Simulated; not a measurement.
# Cd6Lu2, PBE: a self-consistent calculation at fixed positions

Program: an electronic-structure code (development build), plane waves with its own PAW datasets. The cell matches entry 1524111 of the Crystallography Open Database, at 0.987 times its volume per atom.

## Input

Lengths are in Å, energies in eV and positions fractional. Keys for the starting density, mixing and convergence are left out.

```yaml
crystal:
  lattice:
    - [3.553886, 5.234764, 0.0]
    - [3.553886, -5.234764, 0.0]
    - [0.0, 0.0, -4.749465]
  atoms:
    - { symbol: Cd, position: [0.3079, 0.1179, 0.75] }
    - { symbol: Cd, position: [0.6921, 0.8821, 0.25] }
    - { symbol: Cd, position: [0.1179, 0.3079, 0.25] }
    - { symbol: Cd, position: [0.8821, 0.6921, 0.75] }
    - { symbol: Lu, position: [0.3679, 0.6321, 0.75] }
    - { symbol: Lu, position: [0.6321, 0.3679, 0.25] }
    - { symbol: Cd, position: [0.8249, 0.1751, 0.75] }
    - { symbol: Cd, position: [0.1751, 0.8249, 0.25] }
kpoints:
  mp_grid: { grid: [3, 3, 4], shift: [0.0, 0.0, 0.0] }
magnetization:
  spin_polarized: false
scf:
  occupations: { method: fermi_dirac }
  lower_state_search: "off"
hamiltonian:
  pseudopotentials: { kind: paw }
  xc: pbe
basis:
  ecutwfc: 420
```

## Result

- Free energy: -78993.3069 eV per cell, -9874.1634 eV per atom (its zero depends on the PAW datasets)
- Energy extrapolated to zero smearing: -78993.2548 eV per cell
- Valence electrons: 170
- k-points at the start of the run: 12
- Spin: not polarised

Electrons near each atom are the smooth valence density's integral over a sphere (radii in Å: Cd 1.40, Lu 1.40). The spheres may overlap, only waves up to 11 Å⁻¹ are summed, and the values aren't ionic charges.

| Atom | Electrons |
|---|---|
| Cd 1 | 18.84 |
| Cd 2 | 18.84 |
| Cd 3 | 18.84 |
| Cd 4 | 18.84 |
| Lu 5 | 22.82 |
| Lu 6 | 22.82 |
| Cd 7 | 18.82 |
| Cd 8 | 18.82 |

Long-wave Fourier components of the smooth valence density, as its integral over the cell times exp(-iG·r), in electrons:

| h k l | d, Å | Re | Im |
|---|---|---|---|
| 0 1 0 | 5.881 | -0.23 | 0.00 |
| 1 0 0 | 5.881 | -0.23 | 0.00 |
| 1 -1 0 | 5.235 | 1.28 | 0.00 |
| 0 1 1 | 3.695 | -8.91 | 0.00 |
| 0 1 -1 | 3.695 | 8.91 | 0.00 |
| 1 0 1 | 3.695 | 8.91 | 0.00 |
| 1 0 -1 | 3.695 | -8.91 | 0.00 |
| 1 1 0 | 3.554 | 14.0 | 0.00 |
| 1 -1 1 | 3.518 | -5.85 | 0.00 |
| 1 -1 -1 | 3.518 | 5.85 | 0.00 |
| 1 -2 0 | 3.133 | -2.35 | 0.00 |
| 2 -1 0 | 3.133 | -2.35 | 0.00 |
| 0 2 0 | 2.940 | -36.1 | 0.00 |
| 2 0 0 | 2.940 | -36.1 | 0.00 |

This state isn't known to be the ground state.
